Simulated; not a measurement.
# Mo4Se4Te4Si, a composed functional +U: a self-consistent calculation at fixed positions

Program: an electronic-structure code (development build), plane waves with its own PAW datasets. The cell is a known structure type with other elements put in, then strained and with its atoms displaced. It was generated, and needn't be a real material.

## Input

Lengths are in Å, energies in eV and positions fractional. Keys for the starting density, mixing and convergence are left out.

```yaml
crystal:
  lattice:
    - [-0.006838, 5.35257, 5.354339]
    - [5.358823, 0.005739, 5.341762]
    - [5.347434, 5.328603, 0.017128]
  atoms:
    - { symbol: Mo, position: [0.390776, 0.416861, 0.411468] }
    - { symbol: Mo, position: [0.784925, 0.412506, 0.411994] }
    - { symbol: Mo, position: [0.403579, 0.371525, 0.809975] }
    - { symbol: Mo, position: [0.384303, 0.792846, 0.37487] }
    - { symbol: Se, position: [0.636034, 0.685449, 0.656193] }
    - { symbol: Se, position: [0.066795, 0.586308, 0.677864] }
    - { symbol: Se, position: [0.618822, 0.593741, 0.156784] }
    - { symbol: Se, position: [0.666172, 0.091024, 0.625731] }
    - { symbol: Te, position: [0.119174, 0.133936, 0.161253] }
    - { symbol: Te, position: [0.599493, 0.183829, 0.14994] }
    - { symbol: Te, position: [0.159589, 0.098613, 0.576919] }
    - { symbol: Te, position: [0.1482, 0.554528, 0.144995] }
    - { symbol: Si, position: [0.975934, 0.015459, 0.033316] }
kpoints:
  mp_grid: { grid: [3, 3, 3], shift: [0.5, 0.0, 0.5] }
magnetization:
  spin_polarized: false
scf:
  occupations: { method: cold, width: 0.0802 }
  lower_state_search: "off"
hamiltonian:
  pseudopotentials: { kind: paw }
  xc: { exchange: r2scan, correlation: pbesol }
  hubbard:
    projectors: all-electron-ortho-atomic
    sites: [{ species: Mo, l: d, u_eff: 1.35 }]
basis:
  ecutwfc: 500
```

## Result

- Free energy: -70487.1487 eV per cell, -5422.0884 eV per atom (its zero depends on the PAW datasets)
- Energy extrapolated to zero smearing: -70487.1527 eV per cell
- Valence electrons: 188
- k-points at the start of the run: 14
- Spin: not polarised

Electrons near each atom are the smooth valence density's integral over a sphere (radii in Å: Mo 1.40, Se 1.40, Te 1.40, Si 1.40). The spheres may overlap, only waves up to 11 Å⁻¹ are summed, and the values aren't ionic charges.

| Atom | Electrons |
|---|---|
| Mo 1 | 13.00 |
| Mo 2 | 12.74 |
| Mo 3 | 12.49 |
| Mo 4 | 12.74 |
| Se 5 | 14.82 |
| Se 6 | 15.07 |
| Se 7 | 15.90 |
| Se 8 | 15.17 |
| Te 9 | 14.35 |
| Te 10 | 14.35 |
| Te 11 | 14.13 |
| Te 12 | 14.20 |
| Si 13 | 3.36 |

Eigenvalues of the Hubbard occupation matrices (for one spin):

- Mo 1 4d: 0.40 0.42 0.57 0.63 0.65
- Mo 2 4d: 0.37 0.44 0.58 0.60 0.66
- Mo 3 4d: 0.36 0.39 0.55 0.63 0.68
- Mo 4 4d: 0.30 0.44 0.54 0.67 0.72

Long-wave Fourier components of the smooth valence density, as its integral over the cell times exp(-iG·r), in electrons:

| h k l | d, Å | Re | Im |
|---|---|---|---|
| 1 0 0 | 6.188 | -22.1 | -6.91 |
| 1 1 1 | 6.178 | -23.2 | -3.81 |
| 0 1 0 | 6.169 | -27.7 | -14.8 |
| 0 0 1 | 6.151 | -26.5 | -14.5 |
| 0 1 1 | 5.356 | -8.66 | 1.43 |
| 1 1 0 | 5.339 | 4.94 | -0.56 |
| 1 0 1 | 5.338 | 0.52 | 1.60 |
| 1 -1 0 | 3.787 | 8.90 | 1.80 |
| 2 1 1 | 3.785 | 10.3 | 7.79 |
| 1 2 1 | 3.783 | 11.4 | 11.6 |
| 1 0 -1 | 3.780 | 10.2 | -7.91 |
| 1 1 2 | 3.775 | 11.1 | 7.50 |
| 0 1 -1 | 3.764 | 4.04 | -9.16 |
| 1 -1 -1 | 3.232 | 7.81 | -3.80 |

This state isn't known to be the ground state.
